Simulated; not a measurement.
# Br4Be2, r2SCAN: a self-consistent calculation at fixed positions

Program: an electronic-structure code (development build), plane waves with its own PAW datasets. The cell is a known structure type with other elements put in, then strained and with its atoms displaced. It was generated, and needn't be a real material.

## Input

Lengths are in Å, energies in eV and positions fractional. Keys for the starting density, mixing and convergence are left out.

```yaml
crystal:
  lattice:
    - [-0.110305, -0.004584, 5.485785]
    - [5.320688, -0.008551, -0.110122]
    - [2.707466, 5.245036, -2.802251]
  atoms:
    - { symbol: Br, position: [0.115286, 0.098492, 0.24913] }
    - { symbol: Br, position: [0.871201, 0.905923, 0.735947] }
    - { symbol: Br, position: [0.371122, 0.366289, 0.745371] }
    - { symbol: Br, position: [0.612585, 0.653367, 0.236981] }
    - { symbol: Be, position: [0.251492, 0.99931, 0.998291] }
    - { symbol: Be, position: [0.744711, 0.991989, 0.981577] }
kpoints:
  mp_grid: { grid: [4, 4, 4], shift: [0.5, 0.5, 0.0] }
magnetization:
  spin_polarized: false
scf:
  occupations: { method: gaussian, width: 0.2027 }
  lower_state_search: "off"
hamiltonian:
  pseudopotentials: { kind: paw }
  xc: r2scan
basis:
  ecutwfc: 500
```

## Result

- Free energy: -11364.7093 eV per cell, -1894.1182 eV per atom (its zero depends on the PAW datasets)
- Energy extrapolated to zero smearing: -11364.7093 eV per cell
- Valence electrons: 32
- k-points at the start of the run: 32
- Spin: not polarised

Electrons near each atom are the smooth valence density's integral over a sphere (radii in Å: Br 1.40, Be 1.31). The spheres may overlap, only waves up to 11 Å⁻¹ are summed, and the values aren't ionic charges.

| Atom | Electrons |
|---|---|
| Br 1 | 6.14 |
| Br 2 | 6.17 |
| Br 3 | 6.14 |
| Br 4 | 6.17 |
| Be 5 | 1.92 |
| Be 6 | 1.90 |

Long-wave Fourier components of the smooth valence density, as its integral over the cell times exp(-iG·r), in electrons:

| h k l | d, Å | Re | Im |
|---|---|---|---|
| 0 0 1 | 5.247 | 2.27 | 0.14 |
| 1 0 -1 | 4.863 | -0.37 | 0.02 |
| 1 0 0 | 4.856 | -0.09 | -0.09 |
| 0 1 0 | 4.749 | 4.08 | 0.29 |
| 0 1 1 | 4.737 | 3.72 | -0.08 |
| 1 -1 -1 | 3.897 | 0.11 | -0.06 |
| 1 1 0 | 3.741 | 0.78 | 0.06 |
| 1 -1 0 | 3.130 | 12.2 | 1.04 |
| 1 -1 -2 | 3.127 | -12.2 | 0.20 |
| 1 1 -1 | 3.051 | 11.6 | -0.50 |
| 1 1 1 | 3.041 | -11.7 | -0.72 |
| 1 0 -2 | 2.951 | -0.43 | -0.04 |
| 1 0 1 | 2.946 | -0.37 | 0.05 |
| 0 1 -1 | 2.927 | -0.79 | 0.35 |

This state isn't known to be the ground state.
